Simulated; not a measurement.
# K2Zn2Sb2, r2SCAN: a self-consistent calculation at fixed positions

Program: an electronic-structure code (development build), plane waves with its own PAW datasets. The cell is strained, with displaced atoms. It was generated, and needn't be a real material.

## Input

Lengths are in Å, energies in eV and positions fractional. Keys for the starting density, mixing and convergence are left out.

```yaml
crystal:
  lattice:
    - [4.474902, 0.017196, -0.070456]
    - [-2.222558, 3.852704, -0.01149]
    - [-0.162949, -0.124763, 10.257723]
  atoms:
    - { symbol: K, position: [0.000861, 0.999743, 0.00085] }
    - { symbol: K, position: [0.019704, 0.997651, 0.494144] }
    - { symbol: Zn, position: [0.34244, 0.681227, 0.752406] }
    - { symbol: Zn, position: [0.644953, 0.336639, 0.248041] }
    - { symbol: Sb, position: [0.312779, 0.675404, 0.246392] }
    - { symbol: Sb, position: [0.636777, 0.314332, 0.753158] }
kpoints:
  mp_grid: { grid: [5, 5, 2], shift: [0.0, 0.5, 0.0] }
magnetization:
  spin_polarized: false
scf:
  occupations: { method: fermi_dirac, width: 0.0422 }
  lower_state_search: "off"
hamiltonian:
  pseudopotentials: { kind: paw }
  xc: r2scan
basis:
  ecutwfc: 500
```

## Result

- Free energy: -22737.5118 eV per cell, -3789.5853 eV per atom (its zero depends on the PAW datasets)
- Energy extrapolated to zero smearing: -22737.5118 eV per cell
- Valence electrons: 72
- k-points at the start of the run: 26
- Spin: not polarised

Electrons near each atom are the smooth valence density's integral over a sphere (radii in Å: K 1.40, Zn 1.40, Sb 1.40). The spheres may overlap, only waves up to 11 Å⁻¹ are summed, and the values aren't ionic charges.

| Atom | Electrons |
|---|---|
| K 1 | 7.85 |
| K 2 | 7.84 |
| Zn 3 | 11.32 |
| Zn 4 | 11.30 |
| Sb 5 | 13.28 |
| Sb 6 | 13.28 |

Long-wave Fourier components of the smooth valence density, as the integral over the cell of the density times exp(-iG·r), in electrons:

| h k l | d, Å | Re | Im |
|---|---|---|---|
| 0 0 1 | 10.252 | 0.94 | -0.34 |
| 0 0 2 | 5.126 | -31.4 | 0.43 |
| 1 0 0 | 3.882 | -10.1 | -3.02 |
| 0 1 0 | 3.860 | -5.78 | 0.30 |
| 1 -1 0 | 3.859 | -8.01 | -3.18 |
| 1 0 -1 | 3.679 | 2.12 | 3.05 |
| 0 1 -1 | 3.642 | -2.75 | -1.30 |
| 1 -1 -1 | 3.629 | -0.93 | 0.43 |
| 1 -1 1 | 3.593 | 0.28 | 1.10 |
| 0 1 1 | 3.584 | 2.04 | 1.24 |
| 1 0 1 | 3.584 | -2.59 | -1.79 |
| 0 0 3 | 3.417 | -1.94 | -0.71 |
| 1 0 -2 | 3.155 | 30.4 | 1.03 |
| 0 1 -2 | 3.120 | 26.0 | -0.48 |

This state isn't known to be the ground state.
